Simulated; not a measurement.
# In2F5P, r2SCAN: a self-consistent calculation at fixed positions

Program: an electronic-structure code (development build), plane waves with its own PAW datasets. The cell is a crystal's, with a point defect. It was generated, and needn't be a real material.

## Input

Lengths are in Å, energies in eV and positions fractional. Keys for the starting density, mixing and convergence are left out.

```yaml
crystal:
  lattice:
    - [5.513424, 0.052136, 0.051357]
    - [-2.711561, 4.782165, -0.019065]
    - [-2.696169, 1.583441, 4.867229]
  atoms:
    - { symbol: In, position: [0.007082, 0.981326, 0.031282] }
    - { symbol: In, position: [0.485528, 0.494615, 0.488515] }
    - { symbol: F, position: [0.855567, 0.758833, 0.76241] }
    - { symbol: F, position: [0.241341, 0.372767, 0.73665] }
    - { symbol: F, position: [0.640245, 0.111978, 0.760447] }
    - { symbol: F, position: [0.138086, 0.253192, 0.265241] }
    - { symbol: F, position: [0.760667, 0.674295, 0.244701] }
    - { symbol: P, position: [0.365057, 0.86189, 0.268757] }
kpoints:
  mp_grid: { grid: [4, 4, 4], shift: [0.0, 0.5, 0.5] }
magnetization:
  spin_polarized: false
scf:
  occupations: { method: fermi_dirac, width: 0.1453 }
  lower_state_search: "off"
hamiltonian:
  pseudopotentials: { kind: paw }
  xc: r2scan
basis:
  ecutwfc: 500
```

## Result

- Free energy: -16028.0700 eV per cell, -2003.5088 eV per atom (its zero depends on the PAW datasets)
- Energy extrapolated to zero smearing: -16027.9043 eV per cell
- Valence electrons: 66
- k-points at the start of the run: 32
- Spin: not polarised

Electrons near each atom are the smooth valence density's integral over a sphere (radii in Å: In 1.40, F 0.96, P 1.39). The spheres may overlap, only waves up to 11 Å⁻¹ are summed, and the values aren't ionic charges.

| Atom | Electrons |
|---|---|
| In 1 | 12.14 |
| In 2 | 11.88 |
| F 3 | 6.74 |
| F 4 | 6.72 |
| F 5 | 6.71 |
| F 6 | 6.78 |
| F 7 | 6.82 |
| P 8 | 5.01 |

Long-wave Fourier components of the smooth valence density, as its integral over the cell times exp(-iG·r), in electrons:

| h k l | d, Å | Re | Im |
|---|---|---|---|
| 0 0 1 | 4.890 | -0.57 | 0.41 |
| 1 0 0 | 4.604 | 2.76 | 1.27 |
| 0 1 0 | 4.565 | -0.31 | 0.30 |
| 1 -1 -1 | 4.494 | 0.92 | 2.99 |
| 0 1 1 | 4.026 | 22.2 | 3.22 |
| 1 -1 0 | 4.010 | 28.3 | 2.14 |
| 1 0 -1 | 3.997 | 22.0 | 5.93 |
| 1 0 1 | 2.944 | 11.1 | -1.45 |
| 0 1 -1 | 2.912 | 12.0 | 0.78 |
| 1 -1 -2 | 2.881 | 4.61 | -0.97 |
| 1 1 0 | 2.794 | -2.51 | 6.62 |
| 2 -1 -1 | 2.756 | 2.67 | -1.87 |
| 1 -2 -1 | 2.748 | 4.73 | 1.69 |
| 1 -1 1 | 2.512 | -1.73 | -8.62 |

This state isn't known to be the ground state.
